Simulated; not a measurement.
# BiK2NaF6, PBE: a self-consistent calculation at fixed positions

Program: an electronic-structure code (development build), plane waves with its own PAW datasets. The cell is a known structure type with other elements put in, then strained and with its atoms displaced. It was generated, and needn't be a real material.

## Input

Lengths are in Å, energies in eV and positions fractional. Keys for the starting density, mixing and convergence are left out.

```yaml
crystal:
  lattice:
    - [-0.005933, 4.455762, 4.413132]
    - [4.432324, 0.02358, 4.383619]
    - [4.438851, 4.432775, 0.017053]
  atoms:
    - { symbol: Bi, position: [0.006674, 0.002176, 0.014118] }
    - { symbol: K, position: [0.256214, 0.260604, 0.236775] }
    - { symbol: K, position: [0.749735, 0.75515, 0.724429] }
    - { symbol: Na, position: [0.497325, 0.493824, 0.494257] }
    - { symbol: F, position: [0.766119, 0.250628, 0.251579] }
    - { symbol: F, position: [0.259892, 0.756224, 0.239057] }
    - { symbol: F, position: [0.232173, 0.766529, 0.755551] }
    - { symbol: F, position: [0.756384, 0.257875, 0.738322] }
    - { symbol: F, position: [0.227586, 0.245738, 0.750049] }
    - { symbol: F, position: [0.763866, 0.767974, 0.232321] }
kpoints:
  mp_grid: { grid: [4, 4, 4], shift: [0.5, 0.5, 0.0] }
magnetization:
  spin_polarized: false
scf:
  occupations: { method: fermi_dirac }
  lower_state_search: "off"
hamiltonian:
  pseudopotentials: { kind: paw }
  xc: pbe
basis:
  ecutwfc: 420
```

## Result

- Free energy: -21817.4263 eV per cell, -2181.7426 eV per atom (its zero depends on the PAW datasets)
- Energy extrapolated to zero smearing: -21817.4263 eV per cell
- Valence electrons: 84
- k-points at the start of the run: 32
- Spin: not polarised

Electrons near each atom are the smooth valence density's integral over a sphere (radii in Å: Bi 1.40, K 1.40, Na 1.40, F 0.96). The spheres may overlap, only waves up to 11 Å⁻¹ are summed, and the values aren't ionic charges.

| Atom | Electrons |
|---|---|
| Bi 1 | 12.98 |
| K 2 | 7.79 |
| K 3 | 7.79 |
| Na 4 | 8.51 |
| F 5 | 6.72 |
| F 6 | 6.73 |
| F 7 | 6.70 |
| F 8 | 6.69 |
| F 9 | 6.75 |
| F 10 | 6.73 |

Long-wave Fourier components of the smooth valence density, as its integral over the cell times exp(-iG·r), in electrons:

| h k l | d, Å | Re | Im |
|---|---|---|---|
| 1 0 0 | 5.127 | 6.04 | -0.47 |
| 1 1 1 | 5.117 | 5.52 | -2.08 |
| 0 0 1 | 5.091 | 3.81 | -1.27 |
| 0 1 0 | 5.081 | 4.79 | -0.54 |
| 0 1 1 | 4.439 | 17.9 | 0.01 |
| 1 0 1 | 4.432 | 17.7 | -1.75 |
| 1 1 0 | 4.390 | 18.0 | -0.91 |
| 1 1 2 | 3.137 | 13.6 | 2.38 |
| 1 -1 0 | 3.136 | 14.2 | 0.16 |
| 2 1 1 | 3.135 | 14.2 | -1.02 |
| 1 0 -1 | 3.126 | 14.2 | -2.57 |
| 1 2 1 | 3.117 | 14.2 | 0.32 |
| 0 1 -1 | 3.103 | 14.0 | 0.91 |
| 2 0 1 | 2.679 | 5.34 | -1.42 |

This state isn't known to be the ground state.
